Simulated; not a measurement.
# HoNi5, PBE: a self-consistent calculation at fixed positions

Program: an electronic-structure code (development build), plane waves with its own PAW datasets. The cell matches entry 1538720 of the Crystallography Open Database, at 0.982 times its volume per atom.

## Input

Lengths are in Å, energies in eV and positions fractional. Keys for the starting density, mixing and convergence are left out.

```yaml
crystal:
  lattice:
    - [4.85028106, 0.0, 0.0]
    - [-2.42514053, 4.20046267, 0.0]
    - [0.0, 0.0, 3.93588381]
  atoms:
    - { symbol: Ho, position: [0.0, 0.0, 0.0], spin: 4.0 }
    - { symbol: Ni, position: [0.3333, 0.6667, 0.0], spin: -2.0 }
    - { symbol: Ni, position: [0.6666, 0.3333, 0.0], spin: 2.0 }
    - { symbol: Ni, position: [0.5, 0.0, 0.5], spin: -2.0 }
    - { symbol: Ni, position: [0.5, 0.5, 0.5], spin: 2.0 }
    - { symbol: Ni, position: [0.0, 0.5, 0.5], spin: -2.0 }
kpoints:
  mp_grid: { grid: [4, 4, 5], shift: [0.0, 0.0, 0.5] }
magnetization:
  spin_polarized: true
scf:
  occupations: { method: fermi_dirac }
hamiltonian:
  pseudopotentials: { kind: paw }
  xc: pbe
basis:
  ecutwfc: 420
```

## Result

- Free energy: -40519.6777 eV per cell, -6753.2796 eV per atom (its zero depends on the PAW datasets)
- Energy extrapolated to zero smearing: -40519.5407 eV per cell
- Valence electrons: 111
- k-points at the start of the run: 42 (the crystal's symmetry wasn't imposed)
- Spin: collinear
- Total spin moment of the cell: about 5.1 μB

Electrons near each atom are the smooth valence density's integral over a sphere (radii in Å: Ho 1.40, Ni 1.38). The spheres may overlap, only waves up to 11 Å⁻¹ are summed, and the values aren't ionic charges. The spin moments are the program's own, from other spheres that don't overlap.

| Atom | Electrons | Spin moment, μB |
|---|---|---|
| Ho 1 | 18.90 | 3.74 |
| Ni 2 | 17.94 | 0.28 |
| Ni 3 | 17.94 | 0.28 |
| Ni 4 | 17.96 | 0.30 |
| Ni 5 | 17.96 | 0.30 |
| Ni 6 | 17.96 | 0.30 |

Long-wave Fourier components of the smooth valence density, as its integral over the cell times exp(-iG·r), in electrons:

| h k l | d, Å | Re | Im |
|---|---|---|---|
| 1 0 0 | 4.200 | -14.7 | 0.00 |
| 1 -1 0 | 4.200 | -14.7 | 0.00 |
| 0 1 0 | 4.200 | -14.7 | 0.00 |
| 0 0 1 | 3.936 | 0.69 | 0.00 |
| 1 0 1 | 2.872 | 13.1 | 0.00 |
| 1 0 -1 | 2.872 | 13.0 | 0.00 |
| 1 -1 1 | 2.872 | 13.1 | 0.00 |
| 1 -1 -1 | 2.872 | 13.0 | 0.00 |
| 0 1 1 | 2.872 | 13.1 | 0.00 |
| 0 1 -1 | 2.872 | 13.1 | 0.00 |
| 2 -1 0 | 2.425 | 23.3 | 0.02 |
| 1 1 0 | 2.425 | 23.3 | 0.01 |
| 1 -2 0 | 2.425 | 23.3 | 0.01 |
| 2 0 0 | 2.100 | 31.5 | -0.01 |

This state isn't known to be the ground state. An open f shell has many self-consistent states, and a run often ends in a higher one.
